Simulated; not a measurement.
# Ba2WNiO6, PBE: a self-consistent calculation at fixed positions

Program: an electronic-structure code (development build), plane waves with its own PAW datasets. The cell is strained, with displaced atoms. It was generated, and needn't be a real material.

## Input

Lengths are in Å, energies in eV and positions fractional. Keys for the starting density, mixing and convergence are left out.

```yaml
crystal:
  lattice:
    - [-0.077861, 3.952136, 3.985324]
    - [3.994622, -0.109981, 4.017445]
    - [3.969655, 3.959289, -0.085014]
  atoms:
    - { symbol: Ba, position: [0.291735, 0.193862, 0.248002] }
    - { symbol: Ba, position: [0.746856, 0.764116, 0.743271] }
    - { symbol: W, position: [0.006874, 5.4e-05, 0.002643] }
    - { symbol: Ni, position: [0.514094, 0.499385, 0.51529] }
    - { symbol: O, position: [0.782185, 0.266314, 0.202503] }
    - { symbol: O, position: [0.2387, 0.765752, 0.258561] }
    - { symbol: O, position: [0.242028, 0.713665, 0.774216] }
    - { symbol: O, position: [0.744376, 0.249759, 0.760967] }
    - { symbol: O, position: [0.235266, 0.284818, 0.732472] }
    - { symbol: O, position: [0.73099, 0.788817, 0.237587] }
kpoints:
  mp_grid: { grid: [4, 4, 4], shift: [0.0, 0.5, 0.5] }
magnetization:
  spin_polarized: false
scf:
  occupations: { method: fermi_dirac, width: 0.0101 }
  lower_state_search: "off"
hamiltonian:
  pseudopotentials: { kind: paw }
  xc: pbe
basis:
  ecutwfc: 420
```

## Result

- Free energy: -31534.0894 eV per cell, -3153.4089 eV per atom (its zero depends on the PAW datasets)
- Energy extrapolated to zero smearing: -31534.0871 eV per cell
- Valence electrons: 88
- k-points at the start of the run: 32
- Spin: not polarised

Electrons near each atom are the smooth valence density's integral over a sphere (radii in Å: Ba 1.40, W 1.40, Ni 1.38, O 0.95). The spheres may overlap, only waves up to 11 Å⁻¹ are summed, and the values aren't ionic charges.

| Atom | Electrons |
|---|---|
| Ba 1 | 7.50 |
| Ba 2 | 7.45 |
| W 3 | 13.00 |
| Ni 4 | 17.95 |
| O 5 | 5.72 |
| O 6 | 5.70 |
| O 7 | 5.67 |
| O 8 | 5.71 |
| O 9 | 5.65 |
| O 10 | 5.73 |

Long-wave Fourier components of the smooth valence density, as its integral over the cell times exp(-iG·r), in electrons:

| h k l | d, Å | Re | Im |
|---|---|---|---|
| 0 1 0 | 4.712 | -3.92 | 0.07 |
| 0 0 1 | 4.672 | -3.31 | 1.52 |
| 1 0 0 | 4.662 | -5.78 | 1.01 |
| 1 1 1 | 4.543 | -6.93 | 2.18 |
| 1 1 0 | 4.042 | 23.6 | -0.58 |
| 0 1 1 | 4.020 | 24.3 | -7.16 |
| 1 0 1 | 4.008 | 23.7 | -0.23 |
| 0 1 -1 | 2.889 | 17.2 | 4.72 |
| 1 -1 0 | 2.876 | 16.6 | 0.23 |
| 1 0 -1 | 2.870 | 18.0 | 1.12 |
| 1 2 1 | 2.831 | 17.2 | -1.42 |
| 2 1 1 | 2.805 | 16.4 | -5.42 |
| 1 1 2 | 2.802 | 16.7 | -3.28 |
| 1 1 -1 | 2.458 | -1.98 | -0.61 |

This state isn't known to be the ground state.
